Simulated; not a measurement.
# Sc2Au2Bi2, a composed functional: a self-consistent calculation at fixed positions

Program: an electronic-structure code (development build), plane waves with its own PAW datasets. The cell is a known structure type with other elements put in, at an estimated volume. It was generated, and needn't be a real material.

## Input

Lengths are in Å, energies in eV and positions fractional. Keys for the starting density, mixing and convergence are left out.

```yaml
crystal:
  lattice:
    - [2.302738, 3.988458, 0.0]
    - [-2.302738, 3.988458, 0.0]
    - [0.0, 0.0, 8.33404]
  atoms:
    - { symbol: Sc, position: [0.3333, 0.3334, 0.25] }
    - { symbol: Sc, position: [0.6666, 0.6667, 0.75] }
    - { symbol: Au, position: [0.0, 0.0, 0.0] }
    - { symbol: Au, position: [0.0, 0.0, 0.5] }
    - { symbol: Bi, position: [0.3333, 0.3334, 0.75] }
    - { symbol: Bi, position: [0.6666, 0.6667, 0.25] }
kpoints:
  mp_grid: { grid: [5, 5, 2], shift: [0.0, 0.0, 0.0] }
magnetization:
  spin_polarized: false
scf:
  occupations: { method: gaussian, width: 0.0291 }
  lower_state_search: "off"
hamiltonian:
  pseudopotentials: { kind: paw }
  xc: { exchange: rpbe, correlation: pbe }
basis:
  ecutwfc: 420
```

## Result

- Free energy: -55431.1406 eV per cell, -9238.5234 eV per atom (its zero depends on the PAW datasets)
- Energy extrapolated to zero smearing: -55431.1393 eV per cell
- Valence electrons: 90
- k-points at the start of the run: 18
- Spin: not polarised

Electrons near each atom are the smooth valence density's integral over a sphere (radii in Å: Sc 1.40, Au 1.40, Bi 1.40). The spheres may overlap, only waves up to 11 Å⁻¹ are summed, and the values aren't ionic charges.

| Atom | Electrons |
|---|---|
| Sc 1 | 9.63 |
| Sc 2 | 9.63 |
| Au 3 | 17.69 |
| Au 4 | 17.69 |
| Bi 5 | 13.09 |
| Bi 6 | 13.09 |

Long-wave Fourier components of the smooth valence density, as its integral over the cell times exp(-iG·r), in electrons:

| h k l | d, Å | Re | Im |
|---|---|---|---|
| 0 0 2 | 4.167 | -7.58 | 0.00 |
| 0 1 0 | 3.989 | 10.8 | 0.01 |
| 1 0 0 | 3.989 | 10.8 | -0.01 |
| 1 1 0 | 3.989 | 10.9 | 0.00 |
| 0 1 1 | 3.598 | 3.87 | 0.00 |
| 0 1 -1 | 3.598 | -3.87 | 0.00 |
| 1 0 1 | 3.598 | 3.87 | 0.00 |
| 1 0 -1 | 3.598 | -3.87 | 0.00 |
| 1 1 1 | 3.598 | -3.87 | 0.00 |
| 1 1 -1 | 3.598 | 3.87 | 0.00 |
| 0 1 2 | 2.881 | 36.3 | 0.00 |
| 0 1 -2 | 2.881 | 36.3 | 0.00 |
| 1 0 2 | 2.881 | 36.3 | 0.00 |
| 1 0 -2 | 2.881 | 36.3 | 0.00 |

This state isn't known to be the ground state.
